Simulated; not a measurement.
# CS2Br6Sb, PBE: a self-consistent calculation at fixed positions

Program: an electronic-structure code (development build), plane waves with its own PAW datasets. The cell is a slab in vacuum. It was generated, and needn't be a real material.

## Input

Lengths are in Å, energies in eV and positions fractional. Keys for the starting density, mixing and convergence are left out.

```yaml
crystal:
  lattice:
    - [7.379184, 0.0, 0.0]
    - [-3.774204, 6.375413, 0.0]
    - [0.0, 0.0, 19.73048392]
  atoms:
    - { symbol: C, position: [0.554159, 0.339538, 0.46797045] }
    - { symbol: S, position: [0.713042, 0.404312, 0.41830111] }
    - { symbol: S, position: [0.433543, 0.275045, 0.53341237] }
    - { symbol: Br, position: [0.395923, 0.761107, 0.541034] }
    - { symbol: Br, position: [0.736592, 0.889144, 0.40133138] }
    - { symbol: Sb, position: [0.120286, 0.608079, 0.62946134] }
    - { symbol: Br, position: [0.194782, 0.41046, 0.37053866] }
    - { symbol: Br, position: [0.917562, 0.740424, 0.57917807] }
    - { symbol: Br, position: [0.175844, 0.911411, 0.37161527] }
    - { symbol: Br, position: [0.96449, 0.301508, 0.57228192] }
kpoints:
  mp_grid: { grid: [3, 3, 1], shift: [0.5, 0.5, 0.0] }
magnetization:
  spin_polarized: false
scf:
  occupations: { method: fermi_dirac }
hamiltonian:
  pseudopotentials: { kind: paw }
  xc: pbe
basis:
  ecutwfc: 420
```

## Result

- Free energy: -25235.5766 eV per cell, -2523.5577 eV per atom (its zero depends on the PAW datasets)
- Energy extrapolated to zero smearing: -25235.4004 eV per cell
- Valence electrons: 73
- k-points at the start of the run: 5
- Spin: not polarised

Electrons near each atom are the smooth valence density's integral over a sphere (radii in Å: C 1.06, S 1.32, Br 1.40, Sb 1.40). The spheres may overlap, only waves up to 11 Å⁻¹ are summed, and the values aren't ionic charges.

| Atom | Electrons |
|---|---|
| C 1 | 4.74 |
| S 2 | 5.98 |
| S 3 | 5.80 |
| Br 4 | 6.08 |
| Br 5 | 5.75 |
| Sb 6 | 13.32 |
| Br 7 | 5.76 |
| Br 8 | 6.14 |
| Br 9 | 5.74 |
| Br 10 | 6.24 |

Long-wave Fourier components of the smooth valence density, as its integral over the cell times exp(-iG·r), in electrons:

| h k l | d, Å | Re | Im |
|---|---|---|---|
| 0 0 1 | 19.730 | -58.7 | 2.21 |
| 0 0 2 | 9.865 | 25.2 | -4.75 |
| 0 0 3 | 6.577 | 7.37 | 6.93 |
| 1 -1 0 | 6.423 | -11.3 | -2.47 |
| 0 1 0 | 6.375 | -14.0 | 7.19 |
| 1 0 0 | 6.350 | 10.5 | -9.09 |
| 1 -1 1 | 6.108 | 6.95 | -8.48 |
| 1 -1 -1 | 6.108 | 8.69 | 14.3 |
| 0 1 1 | 6.067 | 4.31 | -12.4 |
| 0 1 -1 | 6.067 | 17.2 | 4.22 |
| 1 0 1 | 6.045 | -1.49 | 12.6 |
| 1 0 -1 | 6.045 | -9.40 | -2.61 |
| 1 -1 2 | 5.383 | 1.99 | 11.7 |
| 1 -1 -2 | 5.383 | -1.59 | -19.3 |

This state isn't known to be the ground state.
